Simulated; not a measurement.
# Sn2Zn2As4, PBE: a self-consistent calculation at fixed positions

Program: an electronic-structure code (development build), plane waves with its own PAW datasets. The cell is a crystal's, with a point defect. It was generated, and needn't be a real material.

## Input

Lengths are in Å, energies in eV and positions fractional. Keys for the starting density, mixing and convergence are left out.

```yaml
crystal:
  lattice:
    - [0.032112, 5.796702, -0.038747]
    - [5.839978, 0.032112, 0.024966]
    - [2.911079, 2.953154, -5.781481]
  atoms:
    - { symbol: Sn, position: [0.506002, 0.462402, 0.014117] }
    - { symbol: Sn, position: [0.229838, 0.753078, 0.541641] }
    - { symbol: Zn, position: [0.380308, 0.347574, 0.760723] }
    - { symbol: As, position: [0.620603, 0.128879, 0.249845] }
    - { symbol: As, position: [0.857914, 0.878833, 0.775596] }
    - { symbol: As, position: [0.128403, 0.621157, 0.263782] }
    - { symbol: As, position: [0.024441, 0.007286, 0.968627] }
    - { symbol: Zn, position: [0.732361, 0.265923, 0.535914] }
kpoints:
  mp_grid: { grid: [4, 4, 3], shift: [0.0, 0.0, 0.5] }
magnetization:
  spin_polarized: false
scf:
  occupations: { method: cold, width: 0.0333 }
  lower_state_search: "off"
hamiltonian:
  pseudopotentials: { kind: paw }
  xc: pbe
basis:
  ecutwfc: 420
```

## Result

- Free energy: -38108.8848 eV per cell, -4763.6106 eV per atom (its zero depends on the PAW datasets)
- Energy extrapolated to zero smearing: -38108.8844 eV per cell
- Valence electrons: 112
- k-points at the start of the run: 26
- Spin: not polarised

Electrons near each atom are the smooth valence density's integral over a sphere (radii in Å: Sn 1.40, Zn 1.40, As 1.40). The spheres may overlap, only waves up to 11 Å⁻¹ are summed, and the values aren't ionic charges.

| Atom | Electrons |
|---|---|
| Sn 1 | 12.54 |
| Sn 2 | 12.43 |
| Zn 3 | 11.63 |
| As 4 | 14.24 |
| As 5 | 14.35 |
| As 6 | 14.05 |
| As 7 | 14.10 |
| Zn 8 | 11.36 |

Long-wave Fourier components of the smooth valence density, as its integral over the cell times exp(-iG·r), in electrons:

| h k l | d, Å | Re | Im |
|---|---|---|---|
| 0 0 1 | 5.774 | 4.51 | 4.32 |
| 0 1 0 | 5.229 | 3.80 | -2.49 |
| 1 0 1 | 5.208 | -1.19 | 5.52 |
| 0 1 1 | 5.193 | 2.95 | 2.95 |
| 1 0 0 | 5.152 | 1.53 | 0.05 |
| 1 1 1 | 4.137 | 4.46 | 4.01 |
| 1 -1 0 | 4.091 | -0.48 | -8.01 |
| 1 1 2 | 3.368 | 31.4 | -46.1 |
| 1 -1 1 | 3.363 | 40.4 | 37.6 |
| 1 1 0 | 3.357 | 34.8 | 41.9 |
| 1 -1 -1 | 3.314 | 37.7 | -38.0 |
| 0 1 -1 | 3.227 | 4.90 | -7.69 |
| 1 0 2 | 3.227 | 1.40 | 5.50 |
| 0 1 2 | 3.201 | -3.53 | 4.08 |

This state isn't known to be the ground state.
